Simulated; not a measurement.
# Ca2V2O8, PBE: a self-consistent calculation at fixed positions

Program: an electronic-structure code (development build), plane waves with its own PAW datasets. The cell is a known structure type with other elements put in, at an estimated volume. It was generated, and needn't be a real material.

## Input

Lengths are in Å, energies in eV and positions fractional. Keys for the starting density, mixing and convergence are left out.

```yaml
crystal:
  lattice:
    - [0.0, 5.226875, 0.0]
    - [5.226875, 0.0, 0.0]
    - [2.613438, 2.613438, -5.717833]
  atoms:
    - { symbol: Ca, position: [0.875, 0.625, 0.75] }
    - { symbol: Ca, position: [0.125, 0.375, 0.25] }
    - { symbol: V, position: [0.375, 0.125, 0.75] }
    - { symbol: V, position: [0.625, 0.875, 0.25] }
    - { symbol: O, position: [0.2158, 0.3579, 0.5822] }
    - { symbol: O, position: [0.8579, 0.202, 0.0822] }
    - { symbol: O, position: [0.702, 0.0599, 0.5822] }
    - { symbol: O, position: [0.5599, 0.7158, 0.0822] }
    - { symbol: O, position: [0.7842, 0.6421, 0.4178] }
    - { symbol: O, position: [0.1421, 0.798, 0.9178] }
    - { symbol: O, position: [0.298, 0.9401, 0.4178] }
    - { symbol: O, position: [0.4401, 0.2842, 0.9178] }
kpoints:
  mp_grid: { grid: [4, 4, 3], shift: [0.0, 0.0, 0.5] }
magnetization:
  spin_polarized: false
scf:
  occupations: { method: fermi_dirac }
  lower_state_search: "off"
hamiltonian:
  pseudopotentials: { kind: paw }
  xc: pbe
basis:
  ecutwfc: 420
```

## Result

- Free energy: -14006.5217 eV per cell, -1167.2101 eV per atom (its zero depends on the PAW datasets)
- Energy extrapolated to zero smearing: -14006.3459 eV per cell
- Valence electrons: 94
- k-points at the start of the run: 26
- Spin: not polarised

Electrons near each atom are the smooth valence density's integral over a sphere (radii in Å: Ca 1.40, V 1.40, O 0.95). The spheres may overlap, only waves up to 11 Å⁻¹ are summed, and the values aren't ionic charges.

| Atom | Electrons |
|---|---|
| Ca 1 | 8.47 |
| Ca 2 | 8.47 |
| V 3 | 14.00 |
| V 4 | 14.00 |
| O 5 | 5.61 |
| O 6 | 5.61 |
| O 7 | 5.61 |
| O 8 | 5.61 |
| O 9 | 5.61 |
| O 10 | 5.61 |
| O 11 | 5.61 |
| O 12 | 5.61 |

Long-wave Fourier components of the smooth valence density, as its integral over the cell times exp(-iG·r), in electrons:

| h k l | d, Å | Re | Im |
|---|---|---|---|
| 0 1 1 | 4.754 | 8.22 | 0.00 |
| 1 0 1 | 4.754 | 8.22 | 0.00 |
| 0 1 0 | 4.754 | 8.22 | 0.00 |
| 1 0 0 | 4.754 | -8.22 | 0.00 |
| 1 1 0 | 3.104 | -28.7 | 0.00 |
| 1 1 2 | 3.104 | 28.7 | 0.00 |
| 1 -1 1 | 3.104 | 28.7 | 0.00 |
| 1 -1 -1 | 3.104 | -28.7 | 0.00 |
| 0 1 2 | 3.080 | -10.6 | 0.00 |
| 1 0 2 | 3.080 | 10.6 | 0.00 |
| 0 1 -1 | 3.080 | -10.6 | 0.00 |
| 1 0 -1 | 3.080 | -10.6 | 0.00 |
| 0 0 2 | 2.859 | -8.96 | 0.00 |
| 0 2 1 | 2.613 | 3.89 | 0.00 |

This state isn't known to be the ground state.
